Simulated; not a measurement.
# Ca2ReO6Mg, r2SCAN: a self-consistent calculation at fixed positions

Program: an electronic-structure code (development build), plane waves with its own PAW datasets. The cell is a known structure type with other elements put in, then strained and with its atoms displaced. It was generated, and needn't be a real material.

## Input

Lengths are in Å, energies in eV and positions fractional. Keys for the starting density, mixing and convergence are left out.

```yaml
crystal:
  lattice:
    - [0.009039, 3.821676, 3.824502]
    - [3.8063, 0.003361, 3.83018]
    - [3.806313, 3.827368, 0.003347]
  atoms:
    - { symbol: Ca, position: [0.241459, 0.272562, 0.227635] }
    - { symbol: Ca, position: [0.761874, 0.722501, 0.759439] }
    - { symbol: Re, position: [0.990469, 0.028565, 0.981202] }
    - { symbol: O, position: [0.745323, 0.24085, 0.235665] }
    - { symbol: O, position: [0.26581, 0.737142, 0.236993] }
    - { symbol: O, position: [0.257196, 0.771422, 0.744333] }
    - { symbol: O, position: [0.792238, 0.247721, 0.728177] }
    - { symbol: O, position: [0.197778, 0.27141, 0.76768] }
    - { symbol: O, position: [0.75217, 0.786118, 0.229119] }
    - { symbol: Mg, position: [0.488909, 0.52846, 0.515903] }
kpoints:
  mp_grid: { grid: [4, 4, 4], shift: [0.5, 0.0, 0.0] }
magnetization:
  spin_polarized: false
scf:
  occupations: { method: cold, width: 0.0357 }
  lower_state_search: "off"
hamiltonian:
  pseudopotentials: { kind: paw }
  xc: r2scan
basis:
  ecutwfc: 500
```

## Result

- Free energy: -19870.7156 eV per cell, -1987.0716 eV per atom (its zero depends on the PAW datasets)
- Energy extrapolated to zero smearing: -19870.7145 eV per cell
- Valence electrons: 81
- k-points at the start of the run: 32
- Spin: not polarised

Electrons near each atom are the smooth valence density's integral over a sphere (radii in Å: Ca 1.40, Re 1.40, O 0.95, Mg 1.40). The spheres may overlap, only waves up to 11 Å⁻¹ are summed, and the values aren't ionic charges.

| Atom | Electrons |
|---|---|
| Ca 1 | 8.36 |
| Ca 2 | 8.41 |
| Re 3 | 16.04 |
| O 4 | 5.88 |
| O 5 | 5.77 |
| O 6 | 5.89 |
| O 7 | 5.97 |
| O 8 | 5.96 |
| O 9 | 5.86 |
| Mg 10 | 10.45 |

Long-wave Fourier components of the smooth valence density, as the integral over the cell of the density times exp(-iG·r), in electrons:

| h k l | d, Å | Re | Im |
|---|---|---|---|
| 1 1 1 | 4.413 | 6.33 | 1.64 |
| 0 0 1 | 4.408 | 5.25 | 2.03 |
| 0 1 0 | 4.408 | 1.37 | -0.44 |
| 1 0 0 | 4.399 | 5.72 | 0.10 |
| 1 1 0 | 3.826 | 14.6 | -3.73 |
| 1 0 1 | 3.823 | 14.5 | 4.15 |
| 0 1 1 | 3.802 | 14.1 | -3.90 |
| 0 1 -1 | 2.705 | 15.3 | -1.64 |
| 2 1 1 | 2.703 | 16.1 | 0.45 |
| 1 2 1 | 2.700 | 15.3 | -1.27 |
| 1 1 2 | 2.699 | 15.4 | -1.78 |
| 1 0 -1 | 2.693 | 15.6 | -2.78 |
| 1 -1 0 | 2.692 | 14.6 | 7.60 |
| 2 2 1 | 2.307 | 0.34 | 1.08 |

This state isn't known to be the ground state.
